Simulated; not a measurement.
# HgI, a composed functional: a self-consistent calculation at fixed positions

Program: an electronic-structure code (development build), plane waves with its own PAW datasets. The cell is a known structure type with other elements put in, at an estimated volume. It was generated, and needn't be a real material.

## Input

Lengths are in Å, energies in eV and positions fractional. Keys for the starting density, mixing and convergence are left out.

```yaml
crystal:
  lattice:
    - [4.09935, 0.0, 0.0]
    - [0.0, 4.09935, 0.0]
    - [0.0, 0.0, 4.09935]
  atoms:
    - { symbol: Hg, position: [0.0, 0.0, 0.0] }
    - { symbol: I, position: [0.5, 0.5, 0.5] }
kpoints:
  mp_grid: { grid: [5, 5, 5], shift: [0.5, 0.5, 0.5] }
magnetization:
  spin_polarized: false
scf:
  occupations: { method: fermi_dirac }
  lower_state_search: "off"
hamiltonian:
  pseudopotentials: { kind: paw }
  xc: { exchange: { slater: 0.38, pbe: 0.62 }, correlation: vwn5 }
basis:
  ecutwfc: 420
```

## Result

- Free energy: -21253.8877 eV per cell, -10626.9438 eV per atom (its zero depends on the PAW datasets)
- Energy extrapolated to zero smearing: -21253.8728 eV per cell
- Valence electrons: 37
- k-points at the start of the run: 10
- Spin: not polarised

Electrons near each atom are the smooth valence density's integral over a sphere (radii in Å: Hg 1.40, I 1.40). The spheres may overlap, only waves up to 11 Å⁻¹ are summed, and the values aren't ionic charges.

| Atom | Electrons |
|---|---|
| Hg 1 | 18.41 |
| I 2 | 15.00 |

Long-wave Fourier components of the smooth valence density, as its integral over the cell times exp(-iG·r), in electrons:

| h k l | d, Å | Re | Im |
|---|---|---|---|
| 0 0 1 | 4.099 | 2.73 | 0.00 |
| 0 1 0 | 4.099 | 2.73 | 0.00 |
| 1 0 0 | 4.099 | 2.73 | 0.00 |
| 0 1 1 | 2.899 | 22.0 | 0.00 |
| 0 1 -1 | 2.899 | 22.0 | 0.00 |
| 1 0 1 | 2.899 | 22.0 | 0.00 |
| 1 0 -1 | 2.899 | 22.0 | 0.00 |
| 1 1 0 | 2.899 | 22.0 | 0.00 |
| 1 -1 0 | 2.899 | 22.0 | 0.00 |
| 1 1 1 | 2.367 | 1.93 | 0.00 |
| 1 1 -1 | 2.367 | 1.93 | 0.00 |
| 1 -1 1 | 2.367 | 1.93 | 0.00 |
| 1 -1 -1 | 2.367 | 1.93 | 0.00 |
| 0 0 2 | 2.050 | 14.8 | 0.00 |

This state isn't known to be the ground state.
